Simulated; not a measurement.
# Li3BrPt, PBE: a self-consistent calculation at fixed positions

Program: an electronic-structure code (development build), plane waves with its own PAW datasets. The cell is a known structure type with other elements put in, then strained and with its atoms displaced. It was generated, and needn't be a real material.

## Input

Lengths are in Å, energies in eV and positions fractional. Keys for the starting density, mixing and convergence are left out.

```yaml
crystal:
  lattice:
    - [4.394628, 0.08822, 0.037831]
    - [0.08822, 4.243971, -0.036535]
    - [0.037831, -0.036535, 4.325383]
  atoms:
    - { symbol: Li, position: [0.499895, 0.998909, 0.009174] }
    - { symbol: Li, position: [0.991115, 0.476816, 0.973435] }
    - { symbol: Li, position: [0.0045, 0.996953, 0.514847] }
    - { symbol: Br, position: [0.503591, 0.490705, 0.499164] }
    - { symbol: Pt, position: [0.000503, 0.993446, 0.985134] }
kpoints:
  mp_grid: { grid: [4, 4, 4], shift: [0.0, 0.0, 0.0] }
magnetization:
  spin_polarized: false
scf:
  occupations: { method: fermi_dirac }
  lower_state_search: "off"
hamiltonian:
  pseudopotentials: { kind: paw }
  xc: pbe
basis:
  ecutwfc: 420
```

## Result

- Free energy: -15921.7133 eV per cell, -3184.3427 eV per atom (its zero depends on the PAW datasets)
- Energy extrapolated to zero smearing: -15921.7132 eV per cell
- Valence electrons: 34
- k-points at the start of the run: 36
- Spin: not polarised

Electrons near each atom are the smooth valence density's integral over a sphere (radii in Å: Li 1.40, Br 1.40, Pt 1.40). The spheres may overlap, only waves up to 11 Å⁻¹ are summed, and the values aren't ionic charges.

| Atom | Electrons |
|---|---|
| Li 1 | 3.42 |
| Li 2 | 3.81 |
| Li 3 | 3.71 |
| Br 4 | 6.03 |
| Pt 5 | 17.38 |

Long-wave Fourier components of the smooth valence density, as its integral over the cell times exp(-iG·r), in electrons:

| h k l | d, Å | Re | Im |
|---|---|---|---|
| 1 0 0 | 4.391 | 11.9 | 0.12 |
| 0 0 1 | 4.324 | 11.7 | 1.77 |
| 0 1 0 | 4.241 | 11.8 | 0.03 |
| 1 1 0 | 3.115 | 12.7 | 0.12 |
| 1 0 1 | 3.109 | 12.5 | 1.75 |
| 0 1 -1 | 3.055 | 12.3 | -0.51 |
| 1 0 -1 | 3.054 | 12.3 | -1.62 |
| 0 1 1 | 3.002 | 12.0 | 1.14 |
| 1 -1 0 | 2.990 | 12.0 | -0.61 |
| 1 1 -1 | 2.528 | 2.13 | -0.90 |
| 1 1 1 | 2.527 | 2.18 | 0.77 |
| 1 -1 1 | 2.488 | 2.09 | 0.81 |
| 1 -1 -1 | 2.432 | 1.97 | -0.78 |
| 2 0 0 | 2.196 | 13.4 | -0.01 |

This state isn't known to be the ground state.
